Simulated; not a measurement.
# W4Zr2, PBE: a self-consistent calculation at fixed positions

Program: an electronic-structure code (development build), plane waves with its own PAW datasets. The cell is strained, with displaced atoms. It was generated, and needn't be a real material.

## Input

Lengths are in Å, energies in eV and positions fractional. Keys for the starting density, mixing and convergence are left out.

```yaml
crystal:
  lattice:
    - [0.041305, 3.843382, 3.798265]
    - [3.909459, -0.000472, 3.840041]
    - [3.875153, 3.850852, 0.033835]
  atoms:
    - { symbol: W, position: [0.645105, 0.585968, 0.635469] }
    - { symbol: W, position: [0.138176, 0.631856, 0.604788] }
    - { symbol: W, position: [0.647347, 0.616773, 0.113151] }
    - { symbol: W, position: [0.609504, 0.133065, 0.634992] }
    - { symbol: Zr, position: [0.980051, 0.975357, 0.03483] }
    - { symbol: Zr, position: [0.226938, 0.229373, 0.289532] }
kpoints:
  mp_grid: { grid: [4, 4, 4], shift: [0.5, 0.5, 0.5] }
magnetization:
  spin_polarized: false
scf:
  occupations: { method: fermi_dirac }
  lower_state_search: "off"
hamiltonian:
  pseudopotentials: { kind: paw }
  xc: pbe
basis:
  ecutwfc: 420
```

## Result

- Free energy: -49907.2344 eV per cell, -8317.8724 eV per atom (its zero depends on the PAW datasets)
- Energy extrapolated to zero smearing: -49907.1845 eV per cell
- Valence electrons: 80
- k-points at the start of the run: 32
- Spin: not polarised

Electrons near each atom are the smooth valence density's integral over a sphere (radii in Å: W 1.40, Zr 1.40). The spheres may overlap, only waves up to 11 Å⁻¹ are summed, and the values aren't ionic charges.

| Atom | Electrons |
|---|---|
| W 1 | 12.62 |
| W 2 | 12.64 |
| W 3 | 12.61 |
| W 4 | 12.61 |
| Zr 5 | 9.98 |
| Zr 6 | 9.99 |

Long-wave Fourier components of the smooth valence density, as its integral over the cell times exp(-iG·r), in electrons:

| h k l | d, Å | Re | Im |
|---|---|---|---|
| 0 1 0 | 4.464 | -7.08 | 5.04 |
| 1 1 1 | 4.463 | -6.94 | -4.96 |
| 0 0 1 | 4.410 | -7.71 | 4.95 |
| 1 0 0 | 4.399 | -4.12 | 7.68 |
| 0 1 1 | 3.871 | 2.40 | 0.47 |
| 1 0 1 | 3.847 | -1.27 | 0.22 |
| 1 1 0 | 3.802 | 1.01 | 0.06 |
| 1 2 1 | 2.740 | 10.6 | 0.46 |
| 1 1 2 | 2.731 | 10.2 | -2.01 |
| 1 -1 0 | 2.726 | 9.95 | -4.37 |
| 0 1 -1 | 2.707 | 9.21 | 4.80 |
| 2 1 1 | 2.701 | 10.1 | 2.35 |
| 1 0 -1 | 2.686 | 9.73 | 6.99 |
| 1 2 2 | 2.343 | 11.4 | -10.8 |

This state isn't known to be the ground state.
